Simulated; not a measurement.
# HoS2Rb, a composed functional: a self-consistent calculation at fixed positions

Program: an electronic-structure code (development build), plane waves with its own PAW datasets. The cell is strained, with displaced atoms. It was generated, and needn't be a real material.

## Input

Lengths are in Å, energies in eV and positions fractional. Keys for the starting density, mixing and convergence are left out.

```yaml
crystal:
  lattice:
    - [2.029837, 3.479012, -0.005705]
    - [-2.057143, 3.494776, -0.045883]
    - [0.084888, -2.380776, 7.30529]
  atoms:
    - { symbol: Ho, position: [0.511727, 0.508581, 0.508334] }
    - { symbol: S, position: [0.214643, 0.243448, 0.683329] }
    - { symbol: S, position: [0.763858, 0.765273, 0.306203] }
    - { symbol: Rb, position: [0.995292, 0.014851, 7.7e-05] }
kpoints:
  mp_grid: { grid: [5, 5, 3], shift: [0.0, 0.5, 0.5] }
magnetization:
  spin_polarized: false
scf:
  occupations: { method: fermi_dirac }
  lower_state_search: "off"
hamiltonian:
  pseudopotentials: { kind: paw }
  xc:
    exchange: { pbe: { weight: 1.0, kappa: 1.104, mu: 0.1623 } }
    correlation: pbesol
basis:
  ecutwfc: 420
```

## Result

- Free energy: -16298.7467 eV per cell, -4074.6867 eV per atom (its zero depends on the PAW datasets)
- Energy extrapolated to zero smearing: -16298.4104 eV per cell
- Valence electrons: 42
- k-points at the start of the run: 38
- Spin: not polarised

Electrons near each atom are the smooth valence density's integral over a sphere (radii in Å: Ho 1.40, S 1.32, Rb 1.40). The spheres may overlap, only waves up to 11 Å⁻¹ are summed, and the values aren't ionic charges.

| Atom | Electrons |
|---|---|
| Ho 1 | 18.96 |
| S 2 | 5.41 |
| S 3 | 5.34 |
| Rb 4 | 7.50 |

Long-wave Fourier components of the smooth valence density, as its integral over the cell times exp(-iG·r), in electrons:

| h k l | d, Å | Re | Im |
|---|---|---|---|
| 0 0 1 | 7.286 | -15.5 | 0.84 |
| 0 0 2 | 3.643 | 15.1 | -1.94 |
| 0 1 0 | 3.478 | -9.38 | 0.31 |
| 1 0 0 | 3.475 | -8.75 | 1.30 |
| 1 1 -1 | 3.451 | -8.68 | 0.82 |
| 0 1 -1 | 3.390 | 13.2 | -0.10 |
| 1 0 -1 | 3.336 | 13.0 | -0.39 |
| 1 1 0 | 3.307 | 12.9 | -2.39 |
| 1 0 1 | 2.969 | 22.0 | -1.10 |
| 1 1 -2 | 2.959 | 22.0 | -0.69 |
| 0 1 1 | 2.936 | 22.0 | -1.76 |
| 0 1 -2 | 2.784 | -6.11 | -1.28 |
| 1 0 -2 | 2.726 | -6.45 | -0.27 |
| 1 1 1 | 2.706 | -6.30 | 2.22 |

This state isn't known to be the ground state.
